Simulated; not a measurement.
# MgC, a composed functional: a self-consistent calculation at fixed positions

Program: an electronic-structure code (development build), plane waves with its own PAW datasets. The cell is a known structure type with other elements put in, at an estimated volume. It was generated, and needn't be a real material.

## Input

Lengths are in Å, energies in eV and positions fractional. Keys for the starting density, mixing and convergence are left out.

```yaml
crystal:
  lattice:
    - [0.0, 2.049549, 2.049549]
    - [2.049549, 0.0, 2.049549]
    - [2.049549, 2.049549, 0.0]
  atoms:
    - { symbol: Mg, position: [0.0, 0.0, 0.0] }
    - { symbol: C, position: [0.5, 0.5, 0.5] }
kpoints:
  mp_grid: { grid: [7, 7, 7], shift: [0.0, 0.0, 0.0] }
magnetization:
  spin_polarized: false
scf:
  occupations: { method: fermi_dirac, width: 0.0237 }
  lower_state_search: "off"
hamiltonian:
  pseudopotentials: { kind: paw }
  xc: { exchange: rpbe, correlation: pbe }
basis:
  ecutwfc: 420
```

## Result

- Free energy: -2174.7668 eV per cell, -1087.3834 eV per atom (its zero depends on the PAW datasets)
- Energy extrapolated to zero smearing: -2174.7619 eV per cell
- Valence electrons: 14
- k-points at the start of the run: 20
- Spin: not polarised

Electrons near each atom are the smooth valence density's integral over a sphere (radii in Å: Mg 1.40, C 1.06). The spheres may overlap, only waves up to 11 Å⁻¹ are summed, and the values aren't ionic charges.

| Atom | Electrons |
|---|---|
| Mg 1 | 10.48 |
| C 2 | 3.81 |

Long-wave Fourier components of the smooth valence density, as its integral over the cell times exp(-iG·r), in electrons:

| h k l | d, Å | Re | Im |
|---|---|---|---|
| 0 0 1 | 2.367 | 4.63 | 0.00 |
| 0 1 0 | 2.367 | 4.63 | 0.00 |
| 1 0 0 | 2.367 | 4.63 | 0.00 |
| 1 1 1 | 2.367 | 4.63 | 0.00 |
| 0 1 1 | 2.050 | 7.10 | 0.00 |
| 1 0 1 | 2.050 | 7.10 | 0.00 |
| 1 1 0 | 2.050 | 7.10 | 0.00 |
| 0 1 -1 | 1.449 | 4.78 | 0.00 |
| 1 0 -1 | 1.449 | 4.78 | 0.00 |
| 1 1 2 | 1.449 | 4.78 | 0.00 |
| 1 2 1 | 1.449 | 4.78 | 0.00 |
| 1 -1 0 | 1.449 | 4.78 | 0.00 |
| 2 1 1 | 1.449 | 4.78 | 0.00 |
| 0 1 2 | 1.236 | 3.45 | 0.00 |

This state isn't known to be the ground state.
